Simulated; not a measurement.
# Sm3Pt3Mg3, r2SCAN +U: a self-consistent calculation at fixed positions

Program: an electronic-structure code (development build), plane waves with its own PAW datasets. The cell matches entry 7222779 of the Crystallography Open Database, at 1.042 times its volume per atom.

## Input

Lengths are in Å, energies in eV and positions fractional. Keys for the starting density, mixing and convergence are left out.

```yaml
crystal:
  lattice:
    - [7.54178196, 0.0, 0.0]
    - [-3.77089098, 6.53137174, 0.0]
    - [0.0, 0.0, 4.15462057]
  atoms:
    - { symbol: Sm, position: [0.4124, 0.0, 0.0], spin: 5.0 }
    - { symbol: Sm, position: [0.5876, 0.5876, 0.0], spin: 5.0 }
    - { symbol: Sm, position: [0.0, 0.4124, 0.0], spin: 5.0 }
    - { symbol: Pt, position: [0.0, 0.0, 0.0] }
    - { symbol: Mg, position: [0.7571, 0.0, 0.5] }
    - { symbol: Mg, position: [0.2429, 0.2429, 0.5] }
    - { symbol: Mg, position: [0.0, 0.7571, 0.5] }
    - { symbol: Pt, position: [0.3333, 0.6667, 0.5] }
    - { symbol: Pt, position: [0.6667, 0.3333, 0.5] }
kpoints:
  mp_grid: { grid: [3, 3, 4], shift: [0.0, 0.0, 0.0] }
magnetization:
  spin_polarized: true
scf:
  occupations: { method: fermi_dirac, width: 0.0146 }
hamiltonian:
  pseudopotentials: { kind: paw }
  xc: r2scan
  hubbard:
    projectors: all-electron-ortho-atomic
    sites: [{ species: Sm, l: f, u_eff: 3.76 }]
basis:
  ecutwfc: 500
```

## Result

- Free energy: -68170.6828 eV per cell, -7574.5203 eV per atom (its zero depends on the PAW datasets)
- Energy extrapolated to zero smearing: -68170.6818 eV per cell
- Valence electrons: 132
- k-points at the start of the run: 19 (the crystal's symmetry wasn't imposed)
- Spin: collinear
- Total spin moment of the cell: about 18.0 μB

Electrons near each atom are the smooth valence density's integral over a sphere (radii in Å: Sm 1.40, Pt 1.40, Mg 1.40). The spheres may overlap, only waves up to 11 Å⁻¹ are summed, and the values aren't ionic charges. The spin moments are the program's own, from other spheres that don't overlap.

| Atom | Electrons | Spin moment, μB |
|---|---|---|
| Sm 1 | 13.85 | 5.82 |
| Sm 2 | 13.85 | 5.82 |
| Sm 3 | 13.85 | 5.82 |
| Pt 4 | 17.07 | -0.04 |
| Mg 5 | 9.03 | 0.00 |
| Mg 6 | 9.03 | 0.00 |
| Mg 7 | 9.03 | 0.00 |
| Pt 8 | 17.05 | -0.07 |
| Pt 9 | 17.05 | -0.07 |

Long-wave Fourier components of the smooth valence density, as its integral over the cell times exp(-iG·r), in electrons:

| h k l | d, Å | Re | Im |
|---|---|---|---|
| 1 0 0 | 6.531 | 0.27 | 0.00 |
| 1 -1 0 | 6.531 | 0.25 | 0.00 |
| 0 1 0 | 6.531 | 0.27 | 0.00 |
| 0 0 1 | 4.155 | -4.24 | 0.00 |
| 2 -1 0 | 3.771 | 18.9 | 5.69 |
| 1 1 0 | 3.771 | 18.9 | -5.69 |
| 1 -2 0 | 3.771 | 18.9 | -5.69 |
| 1 0 1 | 3.506 | 9.55 | 0.00 |
| 1 0 -1 | 3.506 | 9.56 | 0.00 |
| 1 -1 1 | 3.506 | 9.57 | 0.00 |
| 1 -1 -1 | 3.506 | 9.57 | 0.00 |
| 0 1 1 | 3.506 | 9.56 | 0.00 |
| 0 1 -1 | 3.506 | 9.55 | 0.00 |
| 2 0 0 | 3.266 | 10.8 | 0.00 |

This state isn't known to be the ground state. An open f shell has many self-consistent states, and a run often ends in a higher one.
